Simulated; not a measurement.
# F6ZrPb, PBE with spin-orbit coupling: a self-consistent calculation at fixed positions

Program: an electronic-structure code (development build), plane waves with its own PAW datasets. The cell is a known structure type with other elements put in, at an estimated volume, with no exact symmetry. It was generated, and needn't be a real material.

## Input

Lengths are in Å, energies in eV and positions fractional. Keys for the starting density, mixing and convergence are left out.

```yaml
crystal:
  lattice:
    - [4.61912732, 0.00261226, 0.08815328]
    - [-0.54672953, 4.67444765, -0.05442117]
    - [-0.46294729, -0.6748259, 4.69607647]
  atoms:
    - { symbol: F, position: [0.287867, 0.281818, 0.893709] }
    - { symbol: F, position: [0.860209, 0.254545, 0.240695] }
    - { symbol: F, position: [0.238594, 0.858843, 0.261325] }
    - { symbol: F, position: [0.716951, 0.710129, 0.1062] }
    - { symbol: F, position: [0.722979, 0.14309, 0.732948] }
    - { symbol: F, position: [0.150069, 0.748915, 0.737364] }
    - { symbol: Zr, position: [0.532542, 0.4888, 0.496088] }
    - { symbol: Pb, position: [0.988519, 0.982284, 0.99595] }
kpoints:
  mp_grid: { grid: [4, 4, 4], shift: [0.0, 0.5, 0.0] }
magnetization:
  noncollinear: true
  spin_orbit: true
scf:
  occupations: { method: fermi_dirac }
hamiltonian:
  pseudopotentials: { kind: paw_fr }
  xc: pbe
basis:
  ecutwfc: 420
```

## Result

- Free energy: -20973.4833 eV per cell, -2621.6854 eV per atom (its zero depends on the PAW datasets)
- Energy extrapolated to zero smearing: -20973.3916 eV per cell
- Valence electrons: 68
- k-points at the start of the run: 32
- Spin: spinor wavefunctions, with every site's spin moment under 0.01 μB

Electrons near each atom are the smooth valence density's integral over a sphere (radii in Å: F 0.96, Zr 1.40, Pb 1.40). The spheres may overlap, only waves up to 11 Å⁻¹ are summed, and the values aren't ionic charges.

| Atom | Electrons |
|---|---|
| F 1 | 6.76 |
| F 2 | 6.89 |
| F 3 | 6.83 |
| F 4 | 6.84 |
| F 5 | 6.78 |
| F 6 | 6.86 |
| Zr 7 | 9.65 |
| Pb 8 | 13.95 |

Long-wave Fourier components of the smooth valence density, as its integral over the cell times exp(-iG·r), in electrons:

| h k l | d, Å | Re | Im |
|---|---|---|---|
| 0 0 1 | 4.697 | 10.6 | 0.10 |
| 0 1 0 | 4.621 | 6.75 | 0.43 |
| 1 0 0 | 4.568 | 6.35 | 2.09 |
| 0 1 -1 | 3.576 | 8.27 | 0.11 |
| 1 -1 0 | 3.480 | 7.98 | -3.71 |
| 1 0 -1 | 3.445 | 8.29 | 1.06 |
| 1 0 1 | 3.128 | 16.1 | -1.63 |
| 0 1 1 | 3.070 | 15.0 | 1.17 |
| 1 1 0 | 3.058 | 20.0 | 1.08 |
| 1 -1 1 | 2.852 | 11.0 | 0.56 |
| 1 1 -1 | 2.780 | 9.54 | 1.81 |
| 1 -1 -1 | 2.744 | 10.5 | 2.11 |
| 1 1 1 | 2.389 | -20.6 | 0.47 |
| 0 0 2 | 2.349 | -6.35 | -1.13 |

A later search on this cell and these settings reached a state 44 meV per atom lower, so the state above isn't the ground state.
